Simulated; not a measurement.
# Cl2Fe2O2, r2SCAN: a self-consistent calculation at fixed positions

Program: an electronic-structure code (development build), plane waves with its own PAW datasets. The cell is a crystal's, with a point defect. It was generated, and needn't be a real material.

## Input

Lengths are in Å, energies in eV and positions fractional. Keys for the starting density, mixing and convergence are left out.

```yaml
crystal:
  lattice:
    - [3.771937, -0.013704, 0.014456]
    - [-0.029053, 8.032477, 0.097668]
    - [0.012721, 0.040541, 3.398242]
  atoms:
    - { symbol: Cl, position: [0.952341, 0.077546, 0.476924] }
    - { symbol: Fe, position: [0.545176, 0.903551, 0.000586] }
    - { symbol: O, position: [0.070423, 0.935288, 0.112995] }
    - { symbol: O, position: [0.472296, 0.109504, 0.479531] }
    - { symbol: Fe, position: [0.014753, 0.275589, 0.041695] }
    - { symbol: Cl, position: [0.530082, 0.687172, 0.583952] }
kpoints:
  mp_grid: { grid: [5, 3, 5], shift: [0.5, 0.5, 0.0] }
magnetization:
  spin_polarized: false
scf:
  occupations: { method: fermi_dirac, width: 0.1406 }
  lower_state_search: "off"
hamiltonian:
  pseudopotentials: { kind: paw }
  xc: r2scan
basis:
  ecutwfc: 500
```

## Result

- Free energy: -12264.4023 eV per cell, -2044.0671 eV per atom (its zero depends on the PAW datasets)
- Energy extrapolated to zero smearing: -12264.1804 eV per cell
- Valence electrons: 58
- k-points at the start of the run: 38
- Spin: not polarised

Electrons near each atom are the smooth valence density's integral over a sphere (radii in Å: Cl 1.28, Fe 1.40, O 0.95). The spheres may overlap, only waves up to 11 Å⁻¹ are summed, and the values aren't ionic charges.

| Atom | Electrons |
|---|---|
| Cl 1 | 6.85 |
| Fe 2 | 15.78 |
| O 3 | 5.76 |
| O 4 | 5.61 |
| Fe 5 | 15.22 |
| Cl 6 | 6.20 |

Long-wave Fourier components of the smooth valence density, as the integral over the cell of the density times exp(-iG·r), in electrons:

| h k l | d, Å | Re | Im |
|---|---|---|---|
| 0 1 0 | 8.031 | 22.8 | -4.65 |
| 0 2 0 | 4.015 | -4.35 | 7.58 |
| 1 0 0 | 3.772 | -0.11 | 1.49 |
| 1 -1 0 | 3.424 | -3.34 | 20.6 |
| 1 1 0 | 3.404 | -9.10 | -18.2 |
| 0 0 1 | 3.397 | 15.3 | -5.34 |
| 0 1 1 | 3.156 | 1.55 | -5.44 |
| 0 1 -1 | 3.102 | 9.82 | 2.18 |
| 1 -2 0 | 2.759 | -7.81 | 0.65 |
| 1 2 0 | 2.739 | -9.38 | 0.79 |
| 0 3 0 | 2.677 | 4.59 | 16.4 |
| 0 2 1 | 2.625 | -1.32 | 22.5 |
| 0 2 -1 | 2.563 | -7.23 | 22.8 |
| 1 0 1 | 2.534 | 4.84 | -5.93 |

This state isn't known to be the ground state. Spin polarisation was switched off, and a magnetic state may lie much lower.
